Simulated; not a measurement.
# Br6TeK2, r2SCAN with spin-orbit coupling: a self-consistent calculation at fixed positions

Program: an electronic-structure code (development build), plane waves with its own PAW datasets. The cell is strained, with displaced atoms. It was generated, and needn't be a real material.

## Input

Lengths are in Å, energies in eV and positions fractional. Keys for the starting density, mixing and convergence are left out.

```yaml
crystal:
  lattice:
    - [0.090565, 5.263213, 5.287698]
    - [5.377589, 0.063704, 5.314559]
    - [5.551464, 5.463948, -0.11017]
  atoms:
    - { symbol: Br, position: [0.715847, 0.266768, 0.264071] }
    - { symbol: Br, position: [0.246067, 0.792413, 0.233496] }
    - { symbol: Br, position: [0.212942, 0.788669, 0.751701] }
    - { symbol: Br, position: [0.72883, 0.246032, 0.760217] }
    - { symbol: Br, position: [0.226256, 0.253377, 0.728208] }
    - { symbol: Br, position: [0.723589, 0.776348, 0.272543] }
    - { symbol: Te, position: [0.032427, 0.013748, 0.984321] }
    - { symbol: K, position: [0.31299, 0.219957, 0.228732] }
    - { symbol: K, position: [0.731139, 0.770437, 0.754332] }
kpoints:
  mp_grid: { grid: [3, 3, 3], shift: [0.0, 0.0, 0.0] }
magnetization:
  noncollinear: true
  spin_orbit: true
scf:
  occupations: { method: fermi_dirac }
hamiltonian:
  pseudopotentials: { kind: paw_fr }
  xc: r2scan
basis:
  ecutwfc: 500
```

## Result

- Free energy: -26812.8801 eV per cell, -2979.2089 eV per atom (its zero depends on the PAW datasets)
- Energy extrapolated to zero smearing: -26812.8801 eV per cell
- Valence electrons: 76
- k-points at the start of the run: 14
- Spin: spinor wavefunctions, with every site's spin moment under 0.01 μB

Electrons near each atom are the smooth valence density's integral over a sphere (radii in Å: Br 1.40, Te 1.40, K 1.40). The spheres may overlap, only waves up to 11 Å⁻¹ are summed, and the values aren't ionic charges.

| Atom | Electrons |
|---|---|
| Br 1 | 6.06 |
| Br 2 | 6.14 |
| Br 3 | 6.13 |
| Br 4 | 6.08 |
| Br 5 | 6.21 |
| Br 6 | 6.08 |
| Te 7 | 14.04 |
| K 8 | 7.80 |
| K 9 | 7.77 |

Long-wave Fourier components of the smooth valence density, as its integral over the cell times exp(-iG·r), in electrons:

| h k l | d, Å | Re | Im |
|---|---|---|---|
| 0 0 1 | 6.385 | 13.7 | 1.22 |
| 1 1 1 | 6.213 | 14.8 | -2.14 |
| 0 1 0 | 6.117 | 19.1 | -1.59 |
| 1 0 0 | 6.074 | 8.75 | -1.72 |
| 0 1 1 | 5.414 | 9.85 | -0.73 |
| 1 1 0 | 5.354 | 8.86 | -2.73 |
| 1 0 1 | 5.326 | 9.28 | 2.24 |
| 1 1 2 | 3.893 | 14.2 | -0.21 |
| 1 0 -1 | 3.835 | 13.7 | -8.53 |
| 0 1 -1 | 3.824 | 14.7 | -1.44 |
| 1 2 1 | 3.780 | 14.3 | -2.72 |
| 2 1 1 | 3.729 | 13.4 | -6.78 |
| 1 -1 0 | 3.707 | 13.9 | -5.77 |
| 0 1 2 | 3.323 | 4.43 | 0.84 |

This state isn't known to be the ground state.
